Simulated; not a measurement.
# O6Pb2Ti2, r2SCAN: a self-consistent calculation at fixed positions

Program: an electronic-structure code (development build), plane waves with its own PAW datasets. The cell matches entry 1521255 of the Crystallography Open Database, at 0.962 times its volume per atom.

## Input

Lengths are in Å, energies in eV and positions fractional. Keys for the starting density, mixing and convergence are left out.

```yaml
crystal:
  lattice:
    - [3.85371351, 3.85371351, 0.0]
    - [0.0, 3.85371351, 4.08164518]
    - [3.85371351, 0.0, 4.08164518]
  atoms:
    - { symbol: O, position: [0.4435, 0.5565, 0.0565] }
    - { symbol: O, position: [0.9435, 0.0565, 0.5565] }
    - { symbol: O, position: [0.4435, 0.0565, 0.5565] }
    - { symbol: O, position: [0.9435, 0.5565, 0.0565] }
    - { symbol: O, position: [0.43305, 0.06695, 0.06695] }
    - { symbol: O, position: [0.93305, 0.56695, 0.56695] }
    - { symbol: Pb, position: [0.0, 0.0, 0.0] }
    - { symbol: Pb, position: [0.5, 0.5, 0.5] }
    - { symbol: Ti, position: [0.23595, 0.26405, 0.26405] }
    - { symbol: Ti, position: [0.73595, 0.76405, 0.76405] }
kpoints:
  mp_grid: { grid: [4, 4, 4], shift: [0.0, 0.0, 0.0] }
magnetization:
  spin_polarized: true
scf:
  occupations: { method: gaussian, width: 0.1053 }
hamiltonian:
  pseudopotentials: { kind: paw }
  xc: r2scan
basis:
  ecutwfc: 500
```

## Result

- Free energy: -32270.9303 eV per cell, -3227.0930 eV per atom (its zero depends on the PAW datasets)
- Energy extrapolated to zero smearing: -32270.9303 eV per cell
- Valence electrons: 88
- k-points at the start of the run: 13
- Spin: collinear, with every site's spin moment under 0.01 μB

Electrons near each atom are the smooth valence density's integral over a sphere (radii in Å: O 0.95, Pb 1.40, Ti 1.40). The spheres may overlap, only waves up to 11 Å⁻¹ are summed, and the values aren't ionic charges.

| Atom | Electrons |
|---|---|
| O 1 | 5.78 |
| O 2 | 5.78 |
| O 3 | 5.78 |
| O 4 | 5.78 |
| O 5 | 5.88 |
| O 6 | 5.88 |
| Pb 7 | 11.86 |
| Pb 8 | 11.86 |
| Ti 9 | 12.75 |
| Ti 10 | 12.75 |

Long-wave Fourier components of the smooth valence density, as its integral over the cell times exp(-iG·r), in electrons:

| h k l | d, Å | Re | Im |
|---|---|---|---|
| 0 1 1 | 4.082 | -7.05 | 8.78 |
| 1 0 1 | 3.854 | -8.68 | 0.00 |
| 1 1 0 | 3.854 | -8.68 | 0.00 |
| 1 1 2 | 2.802 | 21.6 | 4.00 |
| 1 -1 0 | 2.802 | 21.6 | -4.00 |
| 1 0 -1 | 2.802 | 21.6 | -4.00 |
| 1 2 1 | 2.802 | 21.6 | 4.00 |
| 0 1 -1 | 2.725 | 18.2 | 0.00 |
| 2 1 1 | 2.725 | 18.2 | 0.00 |
| 2 0 0 | 2.266 | 15.2 | 12.9 |
| 2 2 2 | 2.266 | 15.2 | -12.9 |
| 0 0 2 | 2.266 | 15.2 | -12.9 |
| 0 2 0 | 2.266 | 15.2 | -12.9 |
| 0 2 2 | 2.041 | 19.2 | -22.2 |

This state isn't known to be the ground state.
